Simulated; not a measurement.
# SrAg4Lu2, PBE: a self-consistent calculation at fixed positions

Program: an electronic-structure code (development build), plane waves with its own PAW datasets. The cell is a known structure type with other elements put in, then strained and with its atoms displaced. It was generated, and needn't be a real material.

## Input

Lengths are in Å, energies in eV and positions fractional. Keys for the starting density, mixing and convergence are left out.

```yaml
crystal:
  lattice:
    - [4.564788, 0.010167, 0.178533]
    - [-2.273589, 4.031318, -0.097879]
    - [0.308344, -2.708434, 8.127553]
  atoms:
    - { symbol: Sr, position: [0.006638, 0.001685, 0.022415] }
    - { symbol: Ag, position: [0.179394, 0.269678, 0.414664] }
    - { symbol: Ag, position: [0.847233, 0.750018, 0.590199] }
    - { symbol: Ag, position: [0.419739, 0.846806, 0.318253] }
    - { symbol: Ag, position: [0.605958, 0.120128, 0.67949] }
    - { symbol: Lu, position: [0.245656, 0.481954, 0.757281] }
    - { symbol: Lu, position: [0.779995, 0.48912, 0.228065] }
kpoints:
  mp_grid: { grid: [5, 5, 3], shift: [0.0, 0.5, 0.5] }
magnetization:
  spin_polarized: false
scf:
  occupations: { method: fermi_dirac }
  lower_state_search: "off"
hamiltonian:
  pseudopotentials: { kind: paw }
  xc: pbe
basis:
  ecutwfc: 420
```

## Result

- Free energy: -63369.0984 eV per cell, -9052.7283 eV per atom (its zero depends on the PAW datasets)
- Energy extrapolated to zero smearing: -63369.0333 eV per cell
- Valence electrons: 136
- k-points at the start of the run: 38
- Spin: not polarised

Electrons near each atom are the smooth valence density's integral over a sphere (radii in Å: Sr 1.40, Ag 1.40, Lu 1.40). The spheres may overlap, only waves up to 11 Å⁻¹ are summed, and the values aren't ionic charges.

| Atom | Electrons |
|---|---|
| Sr 1 | 8.18 |
| Ag 2 | 18.27 |
| Ag 3 | 18.32 |
| Ag 4 | 18.31 |
| Ag 5 | 18.37 |
| Lu 6 | 23.03 |
| Lu 7 | 23.05 |

Long-wave Fourier components of the smooth valence density, as its integral over the cell times exp(-iG·r), in electrons:

| h k l | d, Å | Re | Im |
|---|---|---|---|
| 0 0 1 | 8.103 | -32.6 | -0.68 |
| 0 0 2 | 4.052 | -38.8 | -6.00 |
| 0 1 -1 | 3.985 | -9.89 | -2.99 |
| 1 0 0 | 3.964 | 0.49 | 0.17 |
| 1 -1 0 | 3.865 | -0.73 | 5.05 |
| 1 -1 1 | 3.844 | -26.1 | 0.93 |
| 0 1 0 | 3.825 | -15.5 | -1.49 |
| 1 0 -1 | 3.707 | -6.24 | 3.09 |
| 1 0 1 | 3.431 | 13.6 | 0.48 |
| 0 1 -2 | 3.369 | 19.9 | 2.51 |
| 1 -1 -1 | 3.216 | 16.7 | -7.66 |
| 1 -1 2 | 3.180 | 8.84 | -2.93 |
| 0 1 1 | 3.099 | 0.83 | 1.10 |
| 1 0 -2 | 2.983 | -15.9 | 3.20 |

This state isn't known to be the ground state.
